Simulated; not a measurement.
# LaP, r2SCAN: a self-consistent calculation at fixed positions

Program: an electronic-structure code (development build), plane waves with its own PAW datasets. The cell is a known structure type with other elements put in, at an estimated volume. It was generated, and needn't be a real material.

## Input

Lengths are in Å, energies in eV and positions fractional. Keys for the starting density, mixing and convergence are left out.

```yaml
crystal:
  lattice:
    - [0.0, 3.00659, 3.00659]
    - [3.00659, 0.0, 3.00659]
    - [3.00659, 3.00659, 0.0]
  atoms:
    - { symbol: La, position: [0.0, 0.0, 0.0] }
    - { symbol: P, position: [0.5, 0.5, 0.5] }
kpoints:
  mp_grid: { grid: [5, 5, 5], shift: [0.0, 0.0, 0.0] }
magnetization:
  spin_polarized: false
scf:
  occupations: { method: fermi_dirac, width: 0.0711 }
  lower_state_search: "off"
hamiltonian:
  pseudopotentials: { kind: paw }
  xc: r2scan
basis:
  ecutwfc: 500
```

## Result

- Free energy: -7027.4592 eV per cell, -3513.7296 eV per atom (its zero depends on the PAW datasets)
- Energy extrapolated to zero smearing: -7027.4558 eV per cell
- Valence electrons: 16
- k-points at the start of the run: 10
- Spin: not polarised

Electrons near each atom are the smooth valence density's integral over a sphere (radii in Å: La 1.40, P 1.39). The spheres may overlap, only waves up to 11 Å⁻¹ are summed, and the values aren't ionic charges.

| Atom | Electrons |
|---|---|
| La 1 | 8.16 |
| P 2 | 4.59 |

Long-wave Fourier components of the smooth valence density, as its integral over the cell times exp(-iG·r), in electrons:

| h k l | d, Å | Re | Im |
|---|---|---|---|
| 0 0 1 | 3.472 | 2.49 | 0.00 |
| 0 1 0 | 3.472 | 2.49 | 0.00 |
| 1 0 0 | 3.472 | 2.49 | 0.00 |
| 1 1 1 | 3.472 | 2.49 | 0.00 |
| 0 1 1 | 3.007 | 5.88 | 0.00 |
| 1 0 1 | 3.007 | 5.88 | 0.00 |
| 1 1 0 | 3.007 | 5.88 | 0.00 |
| 0 1 -1 | 2.126 | 2.20 | 0.00 |
| 1 0 -1 | 2.126 | 2.20 | 0.00 |
| 1 1 2 | 2.126 | 2.20 | 0.00 |
| 1 2 1 | 2.126 | 2.20 | 0.00 |
| 1 -1 0 | 2.126 | 2.20 | 0.00 |
| 2 1 1 | 2.126 | 2.20 | 0.00 |
| 1 1 -1 | 1.813 | 0.93 | 0.00 |

This state isn't known to be the ground state.
